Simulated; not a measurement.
# Hg4Br4S4Cu4, LDA: a self-consistent calculation at fixed positions

Program: an electronic-structure code (development build), plane waves with its own PAW datasets. The cell is strained, with displaced atoms. It was generated, and needn't be a real material.

## Input

Lengths are in Å, energies in eV and positions fractional. Keys for the starting density, mixing and convergence are left out.

```yaml
crystal:
  lattice:
    - [9.890284, -0.009118, -0.047259]
    - [-0.008366, 9.086213, 0.023241]
    - [-0.019538, 0.010472, 4.078528]
  atoms:
    - { symbol: Hg, position: [0.262685, 0.223062, 0.502178] }
    - { symbol: Hg, position: [0.75806, 0.781074, 0.50078] }
    - { symbol: Br, position: [0.247105, 0.974949, 0.005828] }
    - { symbol: Br, position: [0.758872, 0.031051, 0.010615] }
    - { symbol: Hg, position: [0.504825, 0.514676, 0.497072] }
    - { symbol: Hg, position: [0.99344, 0.499212, 0.479667] }
    - { symbol: S, position: [0.483739, 0.228698, 0.476566] }
    - { symbol: S, position: [0.515317, 0.760043, 0.514445] }
    - { symbol: S, position: [0.978383, 0.750767, 0.502924] }
    - { symbol: S, position: [0.018116, 0.24254, 0.503791] }
    - { symbol: Br, position: [0.25316, 0.528545, 0.989762] }
    - { symbol: Br, position: [0.744494, 0.462876, 0.012382] }
    - { symbol: Cu, position: [0.573342, 0.20544, 0.007499] }
    - { symbol: Cu, position: [0.41911, 0.79276, 0.984641] }
    - { symbol: Cu, position: [0.076042, 0.797183, 0.990647] }
    - { symbol: Cu, position: [0.918231, 0.206446, 0.999555] }
kpoints:
  mp_grid: { grid: [2, 2, 5], shift: [0.5, 0.5, 0.5] }
magnetization:
  spin_polarized: false
scf:
  occupations: { method: fermi_dirac, width: 0.012 }
  lower_state_search: "off"
hamiltonian:
  pseudopotentials: { kind: paw }
  xc: lda
basis:
  ecutwfc: 420
```

## Result

- Free energy: -94569.3589 eV per cell, -5910.5849 eV per atom (its zero depends on the PAW datasets)
- Energy extrapolated to zero smearing: -94569.3589 eV per cell
- Valence electrons: 208
- k-points at the start of the run: 10
- Spin: not polarised

Electrons near each atom are the smooth valence density's integral over a sphere (radii in Å: Hg 1.40, Br 1.40, S 1.32, Cu 1.40). The spheres may overlap, only waves up to 11 Å⁻¹ are summed, and the values aren't ionic charges.

| Atom | Electrons |
|---|---|
| Hg 1 | 18.75 |
| Hg 2 | 18.75 |
| Br 3 | 6.15 |
| Br 4 | 6.19 |
| Hg 5 | 18.65 |
| Hg 6 | 18.69 |
| S 7 | 5.61 |
| S 8 | 5.59 |
| S 9 | 5.67 |
| S 10 | 5.46 |
| Br 11 | 6.00 |
| Br 12 | 6.01 |
| Cu 13 | 18.66 |
| Cu 14 | 18.62 |
| Cu 15 | 18.59 |
| Cu 16 | 18.70 |

Long-wave Fourier components of the smooth valence density, as its integral over the cell times exp(-iG·r), in electrons:

| h k l | d, Å | Re | Im |
|---|---|---|---|
| 1 0 0 | 9.890 | -0.66 | 1.26 |
| 0 1 0 | 9.086 | -9.08 | 0.93 |
| 1 -1 0 | 6.697 | 0.84 | -1.99 |
| 1 1 0 | 6.685 | -0.52 | 0.02 |
| 2 0 0 | 4.945 | 34.9 | 6.70 |
| 0 2 0 | 4.543 | -53.4 | -2.48 |
| 2 -1 0 | 4.347 | -26.5 | -0.53 |
| 2 1 0 | 4.340 | -24.6 | 2.23 |
| 1 -2 0 | 4.131 | -3.74 | -3.93 |
| 1 2 0 | 4.125 | 5.98 | 5.92 |
| 0 0 1 | 4.078 | 6.40 | -0.68 |
| 1 0 -1 | 3.783 | -1.83 | -0.20 |
| 1 0 1 | 3.758 | 2.79 | -2.31 |
| 0 1 1 | 3.728 | 36.2 | 0.52 |

This state isn't known to be the ground state.
